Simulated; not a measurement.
# Sn4Cu4La2, PBE: a self-consistent calculation at fixed positions

Program: an electronic-structure code (development build), plane waves with its own PAW datasets. The cell matches entry 1524265 of the Crystallography Open Database, at 0.984 times its volume per atom.

## Input

Lengths are in Å, energies in eV and positions fractional. Keys for the starting density, mixing and convergence are left out.

```yaml
crystal:
  lattice:
    - [4.43989, 0.0, 0.0]
    - [0.0, 4.43989, 0.0]
    - [0.0, 0.0, 10.452241]
  atoms:
    - { symbol: Sn, position: [0.0, 0.5, 0.8785] }
    - { symbol: Sn, position: [0.5, 0.0, 0.1215] }
    - { symbol: Cu, position: [0.0, 0.5, 0.6303] }
    - { symbol: Cu, position: [0.5, 0.0, 0.3697] }
    - { symbol: La, position: [0.0, 0.5, 0.239] }
    - { symbol: La, position: [0.5, 0.0, 0.761] }
    - { symbol: Sn, position: [0.0, 0.0, 0.5] }
    - { symbol: Sn, position: [0.5, 0.5, 0.5] }
    - { symbol: Cu, position: [0.0, 0.0, 0.0] }
    - { symbol: Cu, position: [0.5, 0.5, 0.0] }
kpoints:
  mp_grid: { grid: [4, 4, 2], shift: [0.0, 0.0, 0.0] }
magnetization:
  spin_polarized: false
scf:
  occupations: { method: fermi_dirac }
  lower_state_search: "off"
hamiltonian:
  pseudopotentials: { kind: paw }
  xc: pbe
basis:
  ecutwfc: 420
```

## Result

- Free energy: -63102.2423 eV per cell, -6310.2242 eV per atom (its zero depends on the PAW datasets)
- Energy extrapolated to zero smearing: -63102.1906 eV per cell
- Valence electrons: 154
- k-points at the start of the run: 12
- Spin: not polarised

Electrons near each atom are the smooth valence density's integral over a sphere (radii in Å: Sn 1.40, Cu 1.40, La 1.40). The spheres may overlap, only waves up to 11 Å⁻¹ are summed, and the values aren't ionic charges.

| Atom | Electrons |
|---|---|
| Sn 1 | 12.53 |
| Sn 2 | 12.53 |
| Cu 3 | 18.75 |
| Cu 4 | 18.75 |
| La 5 | 8.18 |
| La 6 | 8.18 |
| Sn 7 | 12.45 |
| Sn 8 | 12.45 |
| Cu 9 | 18.73 |
| Cu 10 | 18.73 |

Long-wave Fourier components of the smooth valence density, as its integral over the cell times exp(-iG·r), in electrons:

| h k l | d, Å | Re | Im |
|---|---|---|---|
| 0 0 1 | 10.452 | 5.79 | 0.00 |
| 0 0 2 | 5.226 | 41.0 | 0.00 |
| 0 1 1 | 4.087 | 0.00 | -25.8 |
| 0 1 -1 | 4.087 | 0.00 | 25.8 |
| 1 0 1 | 4.087 | 0.00 | 25.8 |
| 1 0 -1 | 4.087 | 0.00 | -25.8 |
| 0 0 3 | 3.484 | 22.4 | 0.00 |
| 0 1 2 | 3.384 | 0.00 | 13.9 |
| 0 1 -2 | 3.384 | 0.00 | -13.9 |
| 1 0 2 | 3.384 | 0.00 | -13.9 |
| 1 0 -2 | 3.384 | 0.00 | 13.9 |
| 1 1 0 | 3.139 | -8.37 | 0.00 |
| 1 -1 0 | 3.139 | -8.37 | 0.00 |
| 1 1 1 | 3.007 | 20.4 | 0.00 |

This state isn't known to be the ground state.
